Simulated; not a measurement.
# MnRh2Ge, a composed functional: a self-consistent calculation at fixed positions

Program: an electronic-structure code (development build), plane waves with its own PAW datasets. The cell is a known structure type with other elements put in, then strained and with its atoms displaced. It was generated, and needn't be a real material.

## Input

Lengths are in Å, energies in eV and positions fractional. Keys for the starting density, mixing and convergence are left out.

```yaml
crystal:
  lattice:
    - [-0.009654, 2.976205, 2.916674]
    - [2.863367, 0.07739, 2.829629]
    - [3.07292, 3.098713, -0.132163]
  atoms:
    - { symbol: Mn, position: [0.975648, 0.06032, 0.019384], spin: 4.5 }
    - { symbol: Rh, position: [0.268403, 0.288698, 0.244693], spin: 1.0 }
    - { symbol: Rh, position: [0.677607, 0.728337, 0.818], spin: 1.0 }
    - { symbol: Ge, position: [0.39498, 0.60921, 0.466943] }
kpoints:
  mp_grid: { grid: [5, 6, 5], shift: [0, 0, 0] }
magnetization:
  spin_polarized: true
scf:
  occupations: { method: gaussian, width: 0.1974 }
hamiltonian:
  pseudopotentials: { kind: paw }
  xc: { exchange: pbesol, correlation: pbesol, exx: { coeff: 0.449 } }
basis:
  ecutwfc: 420
```

## Result

- Free energy: -20908.9977 eV per cell, -5227.2494 eV per atom (its zero depends on the PAW datasets)
- Energy extrapolated to zero smearing: -20908.9976 eV per cell
- Valence electrons: 63
- k-points at the start of the run: 76
- Spin: collinear
- Total spin moment of the cell: about 5.0 μB

Electrons near each atom are the smooth valence density's integral over a sphere (radii in Å: Mn 1.40, Rh 1.40, Ge 1.40). The spheres may overlap, only waves up to 11 Å⁻¹ are summed, and the values aren't ionic charges. The spin moments are the program's own, from other spheres that don't overlap.

| Atom | Electrons | Spin moment, μB |
|---|---|---|
| Mn 1 | 14.92 | 3.96 |
| Rh 2 | 16.88 | 0.39 |
| Rh 3 | 16.88 | 0.41 |
| Ge 4 | 13.63 | -0.03 |

Long-wave Fourier components of the smooth valence density, as the integral over the cell of the density times exp(-iG·r), in electrons:

| h k l | d, Å | Re | Im |
|---|---|---|---|
| 0 0 1 | 3.607 | 6.54 | -4.71 |
| 1 0 0 | 3.418 | -3.78 | -5.76 |
| 1 1 1 | 3.398 | 6.08 | -6.13 |
| 0 1 0 | 3.284 | -2.05 | 2.58 |
| 1 0 1 | 2.994 | -4.93 | 8.36 |
| 0 1 1 | 2.962 | -3.14 | -4.07 |
| 1 1 0 | 2.933 | 0.82 | -4.77 |
| 1 1 2 | 2.179 | 29.0 | -4.94 |
| 1 0 -1 | 2.165 | 27.0 | 10.3 |
| 0 1 -1 | 2.107 | 25.4 | -6.02 |
| 2 1 1 | 2.083 | 24.9 | 5.17 |
| 1 -1 0 | 2.039 | 21.5 | 14.1 |
| 1 2 1 | 2.012 | 24.1 | -10.2 |
| 0 1 2 | 1.860 | -3.77 | -0.92 |

This state isn't known to be the ground state.
